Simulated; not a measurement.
# Cu4Ca2O6, PBE +U: a self-consistent calculation at fixed positions

Program: an electronic-structure code (development build), plane waves with its own PAW datasets. The cell is a known structure type with other elements put in, then strained and with its atoms displaced. It was generated, and needn't be a real material.

## Input

Lengths are in Å, energies in eV and positions fractional. Keys for the starting density, mixing and convergence are left out.

```yaml
crystal:
  lattice:
    - [9.986367, 0.108076, -0.002788]
    - [0.039512, 3.765668, -0.06088]
    - [-0.000861, -0.051409, 3.230167]
  atoms:
    - { symbol: Cu, position: [0.071223, 0.748224, 0.710049], spin: 1.0 }
    - { symbol: Cu, position: [0.42717, 0.740611, 0.718774], spin: -1.0 }
    - { symbol: Cu, position: [0.572587, 0.25763, 0.284918], spin: 1.0 }
    - { symbol: Cu, position: [0.927145, 0.236719, 0.274117], spin: -1.0 }
    - { symbol: Ca, position: [0.244494, 0.253862, 0.23682] }
    - { symbol: Ca, position: [0.753243, 0.75194, 0.753425] }
    - { symbol: O, position: [0.060669, 0.250522, 0.751021] }
    - { symbol: O, position: [0.439491, 0.244677, 0.755641] }
    - { symbol: O, position: [0.562747, 0.737309, 0.243997] }
    - { symbol: O, position: [0.936359, 0.757319, 0.239222] }
    - { symbol: O, position: [0.249535, 0.764163, 0.382437] }
    - { symbol: O, position: [0.755737, 0.251491, 0.620119] }
kpoints:
  mp_grid: { grid: [2, 5, 6], shift: [0.0, 0.0, 0.5] }
magnetization:
  spin_polarized: true
scf:
  occupations: { method: gaussian, width: 0.0168 }
hamiltonian:
  pseudopotentials: { kind: paw }
  xc: pbe
  hubbard:
    projectors: all-electron-ortho-atomic
    sites: [{ species: Cu, l: d, u_eff: 5.17 }]
basis:
  ecutwfc: 420
```

## Result

- Free energy: -33531.2404 eV per cell, -2794.2700 eV per atom (its zero depends on the PAW datasets)
- Energy extrapolated to zero smearing: -33531.2404 eV per cell
- Valence electrons: 132
- k-points at the start of the run: 30
- Spin: collinear
- Total spin moment of the cell: about 0.0 μB

Electrons near each atom are the smooth valence density's integral over a sphere (radii in Å: Cu 1.40, Ca 1.40, O 0.95). The spheres may overlap, only waves up to 11 Å⁻¹ are summed, and the values aren't ionic charges. The spin moments are the program's own, from other spheres that don't overlap.

| Atom | Electrons | Spin moment, μB |
|---|---|---|
| Cu 1 | 19.23 | 0.63 |
| Cu 2 | 19.19 | -0.64 |
| Cu 3 | 19.23 | 0.63 |
| Cu 4 | 19.32 | -0.62 |
| Ca 5 | 9.33 | 0.00 |
| Ca 6 | 9.37 | 0.00 |
| O 7 | 5.76 | 0.05 |
| O 8 | 5.75 | -0.04 |
| O 9 | 5.76 | 0.04 |
| O 10 | 5.77 | -0.04 |
| O 11 | 5.80 | 0.01 |
| O 12 | 5.81 | -0.01 |

Long-wave Fourier components of the smooth valence density, as its integral over the cell times exp(-iG·r), in electrons:

| h k l | d, Å | Re | Im |
|---|---|---|---|
| 1 0 0 | 9.985 | 0.79 | 0.33 |
| 2 0 0 | 4.992 | 30.5 | 0.43 |
| 0 1 0 | 3.764 | -0.25 | 0.01 |
| 1 1 0 | 3.547 | 19.5 | 0.23 |
| 1 -1 0 | 3.497 | -13.8 | 0.47 |
| 3 0 0 | 3.328 | -1.32 | 0.27 |
| 0 0 1 | 3.229 | -17.7 | -0.14 |
| 1 0 -1 | 3.072 | -14.0 | 0.47 |
| 1 0 1 | 3.072 | 14.1 | 0.05 |
| 2 1 0 | 3.037 | -1.11 | 1.49 |
| 2 -1 0 | 2.975 | -0.14 | 1.48 |
| 2 0 -1 | 2.711 | 0.08 | 1.04 |
| 2 0 1 | 2.711 | -1.70 | 1.39 |
| 3 1 0 | 2.520 | 39.7 | 2.39 |

This state isn't known to be the ground state.
